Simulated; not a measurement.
# Mg15Si8, r2SCAN: a self-consistent calculation at fixed positions

Program: an electronic-structure code (development build), plane waves with its own PAW datasets. The cell is a crystal's, with a point defect. It was generated, and needn't be a real material.

## Input

Lengths are in Å, energies in eV and positions fractional. Keys for the starting density, mixing and convergence are left out.

```yaml
crystal:
  lattice:
    - [-6.358843, -6.42354, 0.032098]
    - [3.174155, -0.04288, 9.887272]
    - [-6.322565, -0.068376, 6.582933]
  atoms:
    - { symbol: Mg, position: [0.754844, 0.137521, 0.044876] }
    - { symbol: Mg, position: [0.766438, 0.131545, 0.540994] }
    - { symbol: Mg, position: [0.74917, 0.630461, 0.290259] }
    - { symbol: Mg, position: [0.255021, 0.115076, 0.075273] }
    - { symbol: Mg, position: [0.240431, 0.618488, 0.81089] }
    - { symbol: Mg, position: [0.741658, 0.621315, 0.809968] }
    - { symbol: Mg, position: [0.249229, 0.628667, 0.310941] }
    - { symbol: Mg, position: [0.258325, 0.383735, 0.177962] }
    - { symbol: Mg, position: [0.767568, 0.389387, 0.680376] }
    - { symbol: Mg, position: [0.229446, 0.370933, 0.684579] }
    - { symbol: Mg, position: [0.236841, 0.845439, 0.46318] }
    - { symbol: Mg, position: [0.772273, 0.382304, 0.178919] }
    - { symbol: Mg, position: [0.739535, 0.866565, 0.943984] }
    - { symbol: Mg, position: [0.243938, 0.867078, 0.944454] }
    - { symbol: Mg, position: [0.77568, 0.888486, 0.416965] }
    - { symbol: Si, position: [0.993909, 0.007631, 0.015929] }
    - { symbol: Si, position: [0.498694, 0.99393, 0.509039] }
    - { symbol: Si, position: [0.996731, 0.999976, 0.501193] }
    - { symbol: Si, position: [0.017615, 0.498692, 0.23477] }
    - { symbol: Si, position: [0.510294, 0.011116, 0.984537] }
    - { symbol: Si, position: [0.502538, 0.509341, 0.740806] }
    - { symbol: Si, position: [0.98728, 0.49987, 0.751979] }
    - { symbol: Si, position: [0.494335, 0.487206, 0.275723] }
kpoints:
  mp_grid: { grid: [3, 3, 3], shift: [0.5, 0.0, 0.0] }
magnetization:
  spin_polarized: false
scf:
  occupations: { method: fermi_dirac, width: 0.1169 }
  lower_state_search: "off"
hamiltonian:
  pseudopotentials: { kind: paw }
  xc: r2scan
basis:
  ecutwfc: 500
```

## Result

- Free energy: -34009.7951 eV per cell, -1478.6867 eV per atom (its zero depends on the PAW datasets)
- Energy extrapolated to zero smearing: -34009.6502 eV per cell
- Valence electrons: 182
- k-points at the start of the run: 14
- Spin: not polarised

Electrons near each atom are the smooth valence density's integral over a sphere (radii in Å: Mg 1.40, Si 1.40). The spheres may overlap, only waves up to 11 Å⁻¹ are summed, and the values aren't ionic charges.

| Atom | Electrons |
|---|---|
| Mg 1 | 8.90 |
| Mg 2 | 8.91 |
| Mg 3 | 8.89 |
| Mg 4 | 8.88 |
| Mg 5 | 8.93 |
| Mg 6 | 8.89 |
| Mg 7 | 8.88 |
| Mg 8 | 8.88 |
| Mg 9 | 8.90 |
| Mg 10 | 8.91 |
| Mg 11 | 8.88 |
| Mg 12 | 8.88 |
| Mg 13 | 8.85 |
| Mg 14 | 8.84 |
| Mg 15 | 8.99 |
| Si 16 | 3.23 |
| Si 17 | 3.15 |
| Si 18 | 3.22 |
| Si 19 | 3.35 |
| Si 20 | 3.28 |
| Si 21 | 3.24 |
| Si 22 | 3.45 |
| Si 23 | 3.23 |

Long-wave Fourier components of the smooth valence density, as its integral over the cell times exp(-iG·r), in electrons:

| h k l | d, Å | Re | Im |
|---|---|---|---|
| 0 1 1 | 7.857 | 3.03 | -9.49 |
| 1 0 1 | 7.690 | -4.58 | -6.35 |
| 0 1 0 | 7.440 | -9.35 | 8.02 |
| 1 -1 0 | 7.429 | -8.47 | 8.50 |
| 1 0 0 | 6.393 | 5.73 | 8.98 |
| 1 1 1 | 5.988 | -8.14 | -6.57 |
| 0 0 1 | 5.809 | 9.13 | -4.50 |
| 0 2 1 | 5.070 | -2.39 | -7.28 |
| 1 -1 1 | 4.876 | 3.33 | -11.2 |
| 1 -2 0 | 4.569 | -7.77 | -0.63 |
| 1 1 2 | 4.560 | 7.83 | 7.72 |
| 1 -2 -1 | 4.397 | 8.34 | 1.10 |
| 2 0 1 | 4.339 | -4.04 | 1.84 |
| 1 -1 -1 | 4.326 | 6.33 | -1.38 |

This state isn't known to be the ground state.
